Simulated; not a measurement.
# Cl2B6Pr4, PBE: a self-consistent calculation at fixed positions

Program: an electronic-structure code (development build), plane waves with its own PAW datasets. The cell is disordered. It was generated, and needn't be a real material.

## Input

Lengths are in Å, energies in eV and positions fractional. Keys for the starting density, mixing and convergence are left out.

```yaml
crystal:
  lattice:
    - [5.68999, -1.623431, -0.488854]
    - [0.010863, 6.074171, 0.617396]
    - [-1.165054, 0.138507, 5.989076]
  atoms:
    - { symbol: Cl, position: [0.591559, 0.922989, 0.700583] }
    - { symbol: Cl, position: [0.349275, 0.907087, 0.359642] }
    - { symbol: B, position: [0.594815, 0.41851, 0.302375] }
    - { symbol: B, position: [0.753585, 0.089521, 0.453049] }
    - { symbol: B, position: [0.623316, 0.615761, 0.852308] }
    - { symbol: B, position: [0.972384, 0.00342, 0.725664] }
    - { symbol: B, position: [0.673745, 0.30328, 0.613338] }
    - { symbol: B, position: [0.471709, 0.68525, 0.227778] }
    - { symbol: Pr, position: [0.054737, 0.451534, 0.317706] }
    - { symbol: Pr, position: [0.167196, 0.6446, 0.821691] }
    - { symbol: Pr, position: [0.430228, 0.185369, 0.931921] }
    - { symbol: Pr, position: [0.88597, 0.931502, 0.134662] }
kpoints:
  mp_grid: { grid: [3, 3, 3], shift: [0.5, 0.5, 0.0] }
magnetization:
  spin_polarized: false
scf:
  occupations: { method: fermi_dirac }
  lower_state_search: "off"
hamiltonian:
  pseudopotentials: { kind: paw }
  xc: pbe
basis:
  ecutwfc: 420
```

## Result

- Free energy: -30821.4428 eV per cell, -2568.4536 eV per atom (its zero depends on the PAW datasets)
- Energy extrapolated to zero smearing: -30820.7634 eV per cell
- Valence electrons: 84
- k-points at the start of the run: 14
- Spin: not polarised

Electrons near each atom are the smooth valence density's integral over a sphere (radii in Å: Cl 1.28, B 1.15, Pr 1.40). The spheres may overlap, only waves up to 11 Å⁻¹ are summed, and the values aren't ionic charges.

| Atom | Electrons |
|---|---|
| Cl 1 | 6.73 |
| Cl 2 | 6.53 |
| B 3 | 2.59 |
| B 4 | 2.80 |
| B 5 | 2.53 |
| B 6 | 2.59 |
| B 7 | 2.58 |
| B 8 | 2.67 |
| Pr 9 | 10.59 |
| Pr 10 | 10.57 |
| Pr 11 | 10.59 |
| Pr 12 | 10.65 |

Long-wave Fourier components of the smooth valence density, as its integral over the cell times exp(-iG·r), in electrons:

| h k l | d, Å | Re | Im |
|---|---|---|---|
| 0 0 1 | 5.869 | 7.33 | -1.96 |
| 0 1 0 | 5.856 | 5.88 | 4.72 |
| 1 0 0 | 5.524 | -0.12 | -3.47 |
| 1 -1 0 | 4.661 | -11.0 | 3.54 |
| 1 0 -1 | 4.636 | -4.29 | 6.66 |
| 0 1 1 | 4.253 | 1.66 | 2.48 |
| 1 -1 -1 | 4.194 | 6.11 | -3.17 |
| 0 1 -1 | 4.046 | 4.58 | -0.78 |
| 1 0 1 | 3.602 | 1.05 | -10.0 |
| 1 1 0 | 3.585 | -3.54 | 12.6 |
| 1 -1 1 | 3.275 | 12.1 | -8.77 |
| 1 1 -1 | 3.253 | 5.60 | 9.23 |
| 0 0 2 | 2.934 | -10.1 | 9.26 |
| 0 2 0 | 2.928 | 6.92 | 2.27 |

This state isn't known to be the ground state.
